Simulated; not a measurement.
# Ca4OSb2, PBE: a self-consistent calculation at fixed positions

Program: an electronic-structure code (development build), plane waves with its own PAW datasets. The cell is strained, with displaced atoms. It was generated, and needn't be a real material.

## Input

Lengths are in Å, energies in eV and positions fractional. Keys for the starting density, mixing and convergence are left out.

```yaml
crystal:
  lattice:
    - [0.177291, 4.867249, 0.055383]
    - [4.623557, 0.177291, 0.055554]
    - [2.303367, 2.425512, -8.18857]
  atoms:
    - { symbol: Ca, position: [0.519055, 0.985215, 0.031565] }
    - { symbol: Ca, position: [0.973985, 0.465556, 0.022104] }
    - { symbol: Ca, position: [0.34624, 0.317382, 0.316182] }
    - { symbol: Ca, position: [0.691833, 0.685444, 0.662356] }
    - { symbol: O, position: [0.501656, 0.500655, 0.002775] }
    - { symbol: Sb, position: [0.165457, 0.1758, 0.74191] }
    - { symbol: Sb, position: [0.810799, 0.867753, 0.299478] }
kpoints:
  mp_grid: { grid: [4, 4, 3], shift: [0.0, 0.0, 0.5] }
magnetization:
  spin_polarized: false
scf:
  occupations: { method: fermi_dirac, width: 0.1136 }
  lower_state_search: "off"
hamiltonian:
  pseudopotentials: { kind: paw }
  xc: pbe
basis:
  ecutwfc: 420
```

## Result

- Free energy: -20811.6632 eV per cell, -2973.0947 eV per atom (its zero depends on the PAW datasets)
- Energy extrapolated to zero smearing: -20811.6595 eV per cell
- Valence electrons: 76
- k-points at the start of the run: 26
- Spin: not polarised

Electrons near each atom are the smooth valence density's integral over a sphere (radii in Å: Ca 1.40, O 0.95, Sb 1.40). The spheres may overlap, only waves up to 11 Å⁻¹ are summed, and the values aren't ionic charges.

| Atom | Electrons |
|---|---|
| Ca 1 | 8.60 |
| Ca 2 | 8.56 |
| Ca 3 | 8.42 |
| Ca 4 | 8.36 |
| O 5 | 5.62 |
| Sb 6 | 13.20 |
| Sb 7 | 13.30 |

Long-wave Fourier components of the smooth valence density, as its integral over the cell times exp(-iG·r), in electrons:

| h k l | d, Å | Re | Im |
|---|---|---|---|
| 0 0 1 | 8.241 | 10.3 | -2.95 |
| 1 0 0 | 4.686 | -1.91 | 3.80 |
| 1 0 1 | 4.631 | 5.67 | 2.09 |
| 0 1 0 | 4.469 | 2.01 | -2.66 |
| 0 1 1 | 4.417 | 1.46 | -6.10 |
| 0 0 2 | 4.120 | -9.58 | -0.52 |
| 1 0 -1 | 3.678 | -12.4 | -5.13 |
| 1 0 2 | 3.600 | -6.27 | 5.61 |
| 0 1 -1 | 3.573 | -10.9 | -1.29 |
| 0 1 2 | 3.494 | -8.26 | 6.64 |
| 1 1 1 | 3.476 | 23.6 | -4.63 |
| 1 1 0 | 3.241 | -23.3 | -0.56 |
| 1 -1 0 | 3.227 | 22.9 | 4.19 |
| 1 1 2 | 3.166 | -7.22 | 0.61 |

This state isn't known to be the ground state.
